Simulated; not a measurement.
# GdCu, PBE: a self-consistent calculation at fixed positions

Program: an electronic-structure code (development build), plane waves with its own PAW datasets. The cell is a known structure type with other elements put in, at an estimated volume. It was generated, and needn't be a real material.

## Input

Lengths are in Å, energies in eV and positions fractional. Keys for the starting density, mixing and convergence are left out.

```yaml
crystal:
  lattice:
    - [0.0, 2.646901, 2.646901]
    - [2.646901, 0.0, 2.646901]
    - [2.646901, 2.646901, 0.0]
  atoms:
    - { symbol: Gd, position: [0.0, 0.0, 0.0] }
    - { symbol: Cu, position: [0.5, 0.5, 0.5] }
kpoints:
  mp_grid: { grid: [6, 6, 6], shift: [0.0, 0.0, 0.0] }
magnetization:
  spin_polarized: false
scf:
  occupations: { method: fermi_dirac }
  lower_state_search: "off"
hamiltonian:
  pseudopotentials: { kind: paw }
  xc: pbe
basis:
  ecutwfc: 420
```

## Result

- Free energy: -15949.7014 eV per cell, -7974.8507 eV per atom (its zero depends on the PAW datasets)
- Energy extrapolated to zero smearing: -15949.3042 eV per cell
- Valence electrons: 37
- k-points at the start of the run: 16
- Spin: not polarised

Electrons near each atom are the smooth valence density's integral over a sphere (radii in Å: Gd 1.40, Cu 1.40). The spheres may overlap, only waves up to 11 Å⁻¹ are summed, and the values aren't ionic charges.

| Atom | Electrons |
|---|---|
| Gd 1 | 16.16 |
| Cu 2 | 18.92 |

Long-wave Fourier components of the smooth valence density, as its integral over the cell times exp(-iG·r), in electrons:

| h k l | d, Å | Re | Im |
|---|---|---|---|
| 0 0 1 | 3.056 | -3.96 | 0.00 |
| 0 1 0 | 3.056 | -3.96 | 0.00 |
| 1 0 0 | 3.056 | -3.96 | 0.00 |
| 1 1 1 | 3.056 | -3.96 | 0.00 |
| 0 1 1 | 2.647 | 23.0 | 0.00 |
| 1 0 1 | 2.647 | 23.0 | 0.00 |
| 1 1 0 | 2.647 | 23.0 | 0.00 |
| 0 1 -1 | 1.872 | 16.6 | 0.00 |
| 1 0 -1 | 1.872 | 16.6 | 0.00 |
| 1 1 2 | 1.872 | 16.6 | 0.00 |
| 1 2 1 | 1.872 | 16.6 | 0.00 |
| 1 -1 0 | 1.872 | 16.6 | 0.00 |
| 2 1 1 | 1.872 | 16.6 | 0.00 |
| 0 1 2 | 1.596 | -4.88 | 0.00 |

This state isn't known to be the ground state.
